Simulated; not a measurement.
# K3As2, a composed functional: a self-consistent calculation at fixed positions

Program: an electronic-structure code (development build), plane waves with its own PAW datasets. The system is an isolated atom, molecule or cluster in a periodic box.

## Input

Lengths are in Å, energies in eV and positions fractional. Keys for the starting density, mixing and convergence are left out.

```yaml
crystal:
  lattice:
    - [14.905409, 0.0, 0.0]
    - [0.0, 14.093336, 0.0]
    - [0.0, 0.0, 13.703202]
  atoms:
    - { symbol: K, position: [0.441777424, 0.542022516, 0.50075562] }
    - { symbol: K, position: [0.677411554, 0.658823667, 0.455978879] }
    - { symbol: K, position: [0.649950675, 0.457902569, 0.649110271] }
    - { symbol: As, position: [0.322588446, 0.431141492, 0.350889729] }
    - { symbol: As, position: [0.530933928, 0.341176333, 0.502464646] }
kpoints:
  mp_grid: { grid: [1, 1, 1], shift: [0, 0, 0] }
magnetization:
  spin_polarized: true
scf:
  occupations: { method: fermi_dirac }
hamiltonian:
  pseudopotentials: { kind: paw }
  xc:
    exchange: pbe
    correlation: pbe
    exx: { coeff: 0.424, omega: 0.137 }
basis:
  ecutwfc: 420
```

## Result

- Free energy: -14329.1955 eV per cell, -2865.8391 eV per atom (its zero depends on the PAW datasets)
- Energy extrapolated to zero smearing: -14329.1948 eV per cell
- Valence electrons: 57
- k-points at the start of the run: 1
- Spin: collinear
- Total spin moment of the cell: about 5.0 μB

Electrons near each atom are the smooth valence density's integral over a sphere (radii in Å: K 1.40, As 1.40). The spheres may overlap, only waves up to 11 Å⁻¹ are summed, and the values aren't ionic charges. The spin moments are the program's own, from other spheres that don't overlap.

| Atom | Electrons | Spin moment, μB |
|---|---|---|
| K 1 | 7.85 | 0.02 |
| K 2 | 7.80 | 0.12 |
| K 3 | 7.83 | 0.01 |
| As 4 | 13.58 | 1.53 |
| As 5 | 13.66 | 1.21 |

Long-wave Fourier components of the smooth valence density, as its integral over the cell times exp(-iG·r), in electrons:

| h k l | d, Å | Re | Im |
|---|---|---|---|
| 1 0 0 | 14.905 | -38.1 | 0.95 |
| 0 1 0 | 14.093 | -42.6 | -11.8 |
| 0 0 1 | 13.703 | -45.5 | -7.24 |
| 1 1 0 | 10.241 | 20.8 | 13.8 |
| 1 -1 0 | 10.241 | 34.6 | -8.26 |
| 1 0 1 | 10.088 | 18.3 | -1.33 |
| 1 0 -1 | 10.088 | 46.4 | -5.27 |
| 0 1 1 | 9.825 | 31.3 | 13.9 |
| 0 1 -1 | 9.825 | 34.0 | 3.07 |
| 1 1 1 | 8.203 | -4.27 | -4.12 |
| 1 1 -1 | 8.203 | -31.5 | -15.8 |
| 1 -1 1 | 8.203 | -14.5 | 0.26 |
| 1 -1 -1 | 8.203 | -40.8 | 17.3 |
| 2 0 0 | 7.453 | 3.31 | -2.86 |

This state isn't known to be the ground state.
